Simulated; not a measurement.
# KGe4O6Cl, r2SCAN: a self-consistent calculation at fixed positions

Program: an electronic-structure code (development build), plane waves with its own PAW datasets. The cell is a known structure type with other elements put in, then strained and with its atoms displaced. It was generated, and needn't be a real material.

## Input

Lengths are in Å, energies in eV and positions fractional. Keys for the starting density, mixing and convergence are left out.

```yaml
crystal:
  lattice:
    - [5.107537, 0.027157, 0.06414]
    - [-2.530249, 4.443897, -0.032671]
    - [0.109258, -0.001183, 8.737196]
  atoms:
    - { symbol: K, position: [0.001358, 0.003281, 0.496345] }
    - { symbol: Ge, position: [0.329229, 0.664696, 0.211367] }
    - { symbol: Ge, position: [0.667758, 0.331764, 0.204304] }
    - { symbol: Ge, position: [0.325407, 0.665581, 0.796736] }
    - { symbol: Ge, position: [0.66943, 0.329333, 0.784973] }
    - { symbol: O, position: [0.49636, 0.995946, 0.319233] }
    - { symbol: O, position: [0.508571, 0.504264, 0.311888] }
    - { symbol: O, position: [0.001469, 0.50035, 0.316209] }
    - { symbol: O, position: [0.001746, 0.506378, 0.680463] }
    - { symbol: O, position: [0.494783, 0.505637, 0.683522] }
    - { symbol: O, position: [0.493442, 0.996323, 0.680706] }
    - { symbol: Cl, position: [0.989582, 0.000169, 0.002026] }
kpoints:
  mp_grid: { grid: [4, 4, 2], shift: [0.5, 0.0, 0.0] }
magnetization:
  spin_polarized: false
scf:
  occupations: { method: fermi_dirac }
  lower_state_search: "off"
hamiltonian:
  pseudopotentials: { kind: paw }
  xc: r2scan
basis:
  ecutwfc: 500
```

## Result

- Free energy: -23247.7371 eV per cell, -1937.3114 eV per atom (its zero depends on the PAW datasets)
- Energy extrapolated to zero smearing: -23247.6853 eV per cell
- Valence electrons: 108
- k-points at the start of the run: 16
- Spin: not polarised

Electrons near each atom are the smooth valence density's integral over a sphere (radii in Å: K 1.40, Ge 1.40, O 0.95, Cl 1.28). The spheres may overlap, only waves up to 11 Å⁻¹ are summed, and the values aren't ionic charges.

| Atom | Electrons |
|---|---|
| K 1 | 7.79 |
| Ge 2 | 14.50 |
| Ge 3 | 14.21 |
| Ge 4 | 14.23 |
| Ge 5 | 14.34 |
| O 6 | 5.81 |
| O 7 | 5.86 |
| O 8 | 5.85 |
| O 9 | 5.84 |
| O 10 | 5.82 |
| O 11 | 5.82 |
| Cl 12 | 6.16 |

Long-wave Fourier components of the smooth valence density, as its integral over the cell times exp(-iG·r), in electrons:

| h k l | d, Å | Re | Im |
|---|---|---|---|
| 0 0 1 | 8.735 | -2.51 | -0.34 |
| 0 1 0 | 4.457 | -21.3 | 0.38 |
| 1 0 0 | 4.451 | -20.5 | -0.33 |
| 1 -1 0 | 4.411 | -22.5 | 0.46 |
| 0 0 2 | 4.368 | -48.0 | -0.53 |
| 1 0 1 | 4.001 | -2.41 | 0.27 |
| 1 -1 1 | 3.972 | -2.73 | -0.23 |
| 0 1 -1 | 3.971 | -3.20 | -0.07 |
| 0 1 1 | 3.970 | -3.01 | 0.06 |
| 1 0 -1 | 3.932 | -3.05 | 0.07 |
| 1 -1 -1 | 3.903 | -2.93 | 1.21 |
| 1 0 2 | 3.152 | 32.9 | 0.85 |
| 1 -1 2 | 3.138 | 30.6 | 0.54 |
| 0 1 -2 | 3.120 | 33.6 | -0.77 |

This state isn't known to be the ground state.
